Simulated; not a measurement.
# KCdO6N3, r2SCAN: a self-consistent calculation at fixed positions

Program: an electronic-structure code (development build), plane waves with its own PAW datasets. The cell is a slab in vacuum. It was generated, and needn't be a real material.

## Input

Lengths are in Å, energies in eV and positions fractional. Keys for the starting density, mixing and convergence are left out.

```yaml
crystal:
  lattice:
    - [7.429052, 0.0, 0.0]
    - [3.616265, 6.496925, 0.0]
    - [0.0, 0.0, 19.2977985]
  atoms:
    - { symbol: K, position: [0.710314, 0.727498, 0.4748733] }
    - { symbol: Cd, position: [0.353067, 0.364581, 0.55953525] }
    - { symbol: O, position: [0.133646, 0.662266, 0.44046475] }
    - { symbol: O, position: [0.085175, 0.32165, 0.51625857] }
    - { symbol: O, position: [0.826197, 0.05656, 0.50285405] }
    - { symbol: "N", position: [0.269508, 0.639365, 0.48077996] }
    - { symbol: "N", position: [0.167469, 0.226857, 0.45768326] }
    - { symbol: "N", position: [0.682261, 0.251206, 0.49904955] }
    - { symbol: O, position: [0.282589, 0.796651, 0.49514137] }
    - { symbol: O, position: [0.356013, 0.196325, 0.44827705] }
    - { symbol: O, position: [0.692712, 0.333156, 0.44419335] }
kpoints:
  mp_grid: { grid: [3, 3, 1], shift: [0.5, 0.0, 0.0] }
magnetization:
  spin_polarized: false
scf:
  occupations: { method: fermi_dirac }
  lower_state_search: "off"
hamiltonian:
  pseudopotentials: { kind: paw }
  xc: r2scan
efield:
  axis: 3
  dipole_correction: true
  amplitude: -0.001
basis:
  ecutwfc: 500
```

## Result

- Free energy: -14364.2115 eV per cell, -1305.8374 eV per atom (its zero depends on the PAW datasets)
- Energy extrapolated to zero smearing: -14364.2019 eV per cell
- Valence electrons: 80
- k-points at the start of the run: 5
- Spin: not polarised

Electrons near each atom are the smooth valence density's integral over a sphere (radii in Å: K 1.40, Cd 1.40, O 0.95, N 1.02). The spheres may overlap, only waves up to 11 Å⁻¹ are summed, and the values aren't ionic charges.

| Atom | Electrons |
|---|---|
| K 1 | 7.77 |
| Cd 2 | 18.54 |
| O 3 | 6.00 |
| O 4 | 5.83 |
| O 5 | 5.80 |
| N 6 | 6.14 |
| N 7 | 5.51 |
| N 8 | 5.82 |
| O 9 | 5.95 |
| O 10 | 5.80 |
| O 11 | 5.93 |

Long-wave Fourier components of the smooth valence density, as its integral over the cell times exp(-iG·r), in electrons:

| h k l | d, Å | Re | Im |
|---|---|---|---|
| 0 0 1 | 19.298 | -76.3 | -1.87 |
| 0 0 2 | 9.649 | 66.2 | 3.67 |
| 0 1 0 | 6.497 | -14.4 | -18.6 |
| 1 0 0 | 6.491 | -8.08 | -18.0 |
| 0 0 3 | 6.433 | -51.4 | -5.31 |
| 1 1 0 | 6.407 | 0.38 | 20.4 |
| 0 1 1 | 6.157 | 17.4 | 14.6 |
| 0 1 -1 | 6.157 | 8.86 | 19.9 |
| 1 0 1 | 6.152 | 10.9 | 13.5 |
| 1 0 -1 | 6.152 | 3.69 | 19.7 |
| 1 1 1 | 6.081 | -5.38 | -19.9 |
| 1 1 -1 | 6.081 | 4.09 | -17.6 |
| 0 1 2 | 5.389 | -17.6 | -8.50 |
| 0 1 -2 | 5.389 | -1.85 | -18.2 |

This state isn't known to be the ground state.
